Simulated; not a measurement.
# Se2CeRb, PBE: a self-consistent calculation at fixed positions

Program: an electronic-structure code (development build), plane waves with its own PAW datasets. The cell is strained, with displaced atoms. It was generated, and needn't be a real material.

## Input

Lengths are in Å, energies in eV and positions fractional. Keys for the starting density, mixing and convergence are left out.

```yaml
crystal:
  lattice:
    - [2.178101, 3.788961, 0.021628]
    - [-2.138421, 3.766051, -0.006876]
    - [-2.100418, 1.263018, 7.712838]
  atoms:
    - { symbol: Se, position: [0.220322, 0.562445, 0.682758] }
    - { symbol: Se, position: [0.751115, 0.403442, 0.297779] }
    - { symbol: Ce, position: [0.463802, 0.994001, 0.509294], spin: -2.0 }
    - { symbol: Rb, position: [0.005665, 0.929137, 0.039759] }
kpoints:
  mp_grid: { grid: [5, 5, 3], shift: [0.5, 0.5, 0.0] }
magnetization:
  spin_polarized: true
scf:
  occupations: { method: fermi_dirac }
hamiltonian:
  pseudopotentials: { kind: paw }
  xc: pbe
basis:
  ecutwfc: 420
```

## Result

- Free energy: -20787.3982 eV per cell, -5196.8495 eV per atom (its zero depends on the PAW datasets)
- Valence electrons: 53
- Spin: collinear
- Total spin moment of the cell: about -1.0 μB

Electrons near each atom are the smooth valence density's integral over a sphere (radii in Å: Se 1.40, Ce 1.40, Rb 1.40). The spheres may overlap, only waves up to 11 Å⁻¹ are summed, and the values aren't ionic charges. The spin moments are the program's own, from other spheres that don't overlap.

| Atom | Electrons | Spin moment, μB |
|---|---|---|
| Se 1 | 15.19 | 0.02 |
| Se 2 | 15.15 | 0.02 |
| Ce 3 | 9.38 | -0.91 |
| Rb 4 | 7.50 | 0.00 |

Long-wave Fourier components of the smooth valence density, as its integral over the cell times exp(-iG·r), in electrons:

| h k l | d, Å | Re | Im |
|---|---|---|---|
| 0 0 1 | 7.724 | -13.2 | -2.00 |
| 0 0 2 | 3.862 | -7.61 | -5.67 |
| 1 1 0 | 3.726 | 8.46 | 2.37 |
| 1 0 0 | 3.724 | 1.64 | -1.36 |
| 0 1 1 | 3.678 | -4.34 | 0.60 |
| 1 1 1 | 3.595 | -12.7 | -4.17 |
| 1 0 -1 | 3.566 | -12.8 | 2.08 |
| 0 1 0 | 3.561 | -10.7 | 0.11 |
| 1 0 1 | 3.176 | 29.5 | 2.68 |
| 1 1 -1 | 3.159 | 24.5 | 6.50 |
| 0 1 2 | 3.123 | 30.7 | 4.41 |
| 1 1 2 | 2.933 | 6.06 | 1.13 |
| 0 1 -1 | 2.920 | 15.0 | 2.90 |
| 1 0 -2 | 2.903 | 12.0 | -0.14 |

This state isn't known to be the ground state. An open f shell has many self-consistent states, and a run often ends in a higher one.
